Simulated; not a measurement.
# Cu2N2, PBE +U: a self-consistent calculation at fixed positions

Program: an electronic-structure code (development build), plane waves with its own PAW datasets. The cell is a known structure type with other elements put in, at an estimated volume. It was generated, and needn't be a real material.

## Input

Lengths are in Å, energies in eV and positions fractional. Keys for the starting density, mixing and convergence are left out.

```yaml
crystal:
  lattice:
    - [4.16233108, 2.08116554, 2.08116554]
    - [2.08116554, 4.16233108, 2.08116554]
    - [2.08116554, 2.08116554, 4.16233108]
  atoms:
    - { symbol: Cu, position: [0.0, 0.0, 0.0], spin: 2.0 }
    - { symbol: Cu, position: [0.5, 0.5, 0.5], spin: -2.0 }
    - { symbol: "N", position: [0.25, 0.25, 0.25] }
    - { symbol: "N", position: [0.75, 0.75, 0.75] }
kpoints:
  mp_grid: { grid: [7, 7, 7], shift: [0.0, 0.0, 0.0] }
magnetization:
  spin_polarized: true
scf:
  occupations: { method: gaussian, width: 0.0586 }
  lower_state_search: "off"
hamiltonian:
  pseudopotentials: { kind: paw }
  xc: pbe
  hubbard:
    projectors: all-electron-ortho-atomic
    sites: [{ species: Cu, l: d, u_eff: 6.6 }]
basis:
  ecutwfc: 420
```

## Result

- Free energy: -14010.8292 eV per cell, -3502.7073 eV per atom (its zero depends on the PAW datasets)
- Energy extrapolated to zero smearing: -14010.8264 eV per cell
- Valence electrons: 48
- k-points at the start of the run: 44
- Spin: collinear, with every site's spin moment under 0.01 μB

Electrons near each atom are the smooth valence density's integral over a sphere (radii in Å: Cu 1.40, N 1.02). The spheres may overlap, only waves up to 11 Å⁻¹ are summed, and the values aren't ionic charges.

| Atom | Electrons |
|---|---|
| Cu 1 | 19.16 |
| Cu 2 | 19.16 |
| N 3 | 4.70 |
| N 4 | 4.70 |

Long-wave Fourier components of the smooth valence density, as its integral over the cell times exp(-iG·r), in electrons:

| h k l | d, Å | Re | Im |
|---|---|---|---|
| 0 1 1 | 2.403 | 20.6 | 0.00 |
| 1 0 1 | 2.403 | 20.6 | 0.00 |
| 1 1 0 | 2.403 | 20.6 | 0.00 |
| 2 2 2 | 2.403 | 20.6 | 0.00 |
| 1 1 2 | 2.081 | 27.8 | 0.00 |
| 1 2 1 | 2.081 | 27.8 | 0.00 |
| 2 1 1 | 2.081 | 27.8 | 0.00 |
| 0 1 -1 | 1.472 | 18.7 | 0.00 |
| 1 0 -1 | 1.472 | 18.7 | 0.00 |
| 1 -1 0 | 1.472 | 18.7 | 0.00 |
| 2 3 3 | 1.472 | 18.7 | 0.00 |
| 3 2 3 | 1.472 | 18.7 | 0.00 |
| 3 3 2 | 1.472 | 18.7 | 0.00 |
| 2 1 3 | 1.255 | 12.4 | 0.00 |

This state isn't known to be the ground state.
